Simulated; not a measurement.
# Ni6BiMo, a composed functional: a self-consistent calculation at fixed positions

Program: an electronic-structure code (development build), plane waves with its own PAW datasets. The cell is a crystal's, with a point defect. It was generated, and needn't be a real material.

## Input

Lengths are in Å, energies in eV and positions fractional. Keys for the starting density, mixing and convergence are left out.

```yaml
crystal:
  lattice:
    - [5.32218, -0.003591, -0.000767]
    - [-0.002998, 4.441781, 0.001119]
    - [-0.000674, 0.001177, 4.670661]
  atoms:
    - { symbol: Ni, position: [0.166785, 0.026309, 0.110608] }
    - { symbol: Ni, position: [0.771044, 0.036146, 0.233523] }
    - { symbol: Ni, position: [0.814012, 0.501185, 0.842263] }
    - { symbol: Ni, position: [0.258843, 0.458918, 0.778861] }
    - { symbol: Ni, position: [0.991271, 0.508911, 0.373383] }
    - { symbol: Ni, position: [0.483952, 0.983758, 0.658562] }
    - { symbol: Bi, position: [0.000414, 0.078755, 0.636598] }
    - { symbol: Mo, position: [0.541426, 0.524228, 0.366403] }
kpoints:
  mp_grid: { grid: [4, 4, 4], shift: [0.5, 0.5, 0.0] }
magnetization:
  spin_polarized: false
scf:
  occupations: { method: fermi_dirac }
  lower_state_search: "off"
hamiltonian:
  pseudopotentials: { kind: paw }
  xc: { exchange: pbe, correlation: vwn5 }
basis:
  ecutwfc: 420
```

## Result

- Free energy: -52715.4098 eV per cell, -6589.4262 eV per atom (its zero depends on the PAW datasets)
- Energy extrapolated to zero smearing: -52715.2812 eV per cell
- Valence electrons: 137
- k-points at the start of the run: 32
- Spin: not polarised

Electrons near each atom are the smooth valence density's integral over a sphere (radii in Å: Ni 1.38, Bi 1.40, Mo 1.40). The spheres may overlap, only waves up to 11 Å⁻¹ are summed, and the values aren't ionic charges.

| Atom | Electrons |
|---|---|
| Ni 1 | 17.89 |
| Ni 2 | 18.15 |
| Ni 3 | 17.88 |
| Ni 4 | 18.06 |
| Ni 5 | 18.23 |
| Ni 6 | 17.75 |
| Bi 7 | 13.62 |
| Mo 8 | 12.60 |

Long-wave Fourier components of the smooth valence density, as its integral over the cell times exp(-iG·r), in electrons:

| h k l | d, Å | Re | Im |
|---|---|---|---|
| 1 0 0 | 5.322 | 16.8 | 2.92 |
| 0 0 1 | 4.671 | -8.80 | 5.42 |
| 0 1 0 | 4.442 | -0.95 | -11.1 |
| 1 0 -1 | 3.511 | -6.72 | 7.09 |
| 1 0 1 | 3.510 | 19.2 | -16.7 |
| 1 -1 0 | 3.412 | -5.58 | 5.33 |
| 1 1 0 | 3.408 | -11.3 | -9.83 |
| 0 1 1 | 3.220 | 6.90 | -16.6 |
| 0 1 -1 | 3.218 | 2.60 | 12.1 |
| 1 -1 -1 | 2.756 | 11.5 | -5.16 |
| 1 -1 1 | 2.755 | 11.9 | -17.9 |
| 1 1 1 | 2.753 | 12.9 | -22.7 |
| 1 1 -1 | 2.753 | 3.93 | 8.96 |
| 2 0 0 | 2.661 | -2.40 | 3.50 |

This state isn't known to be the ground state.
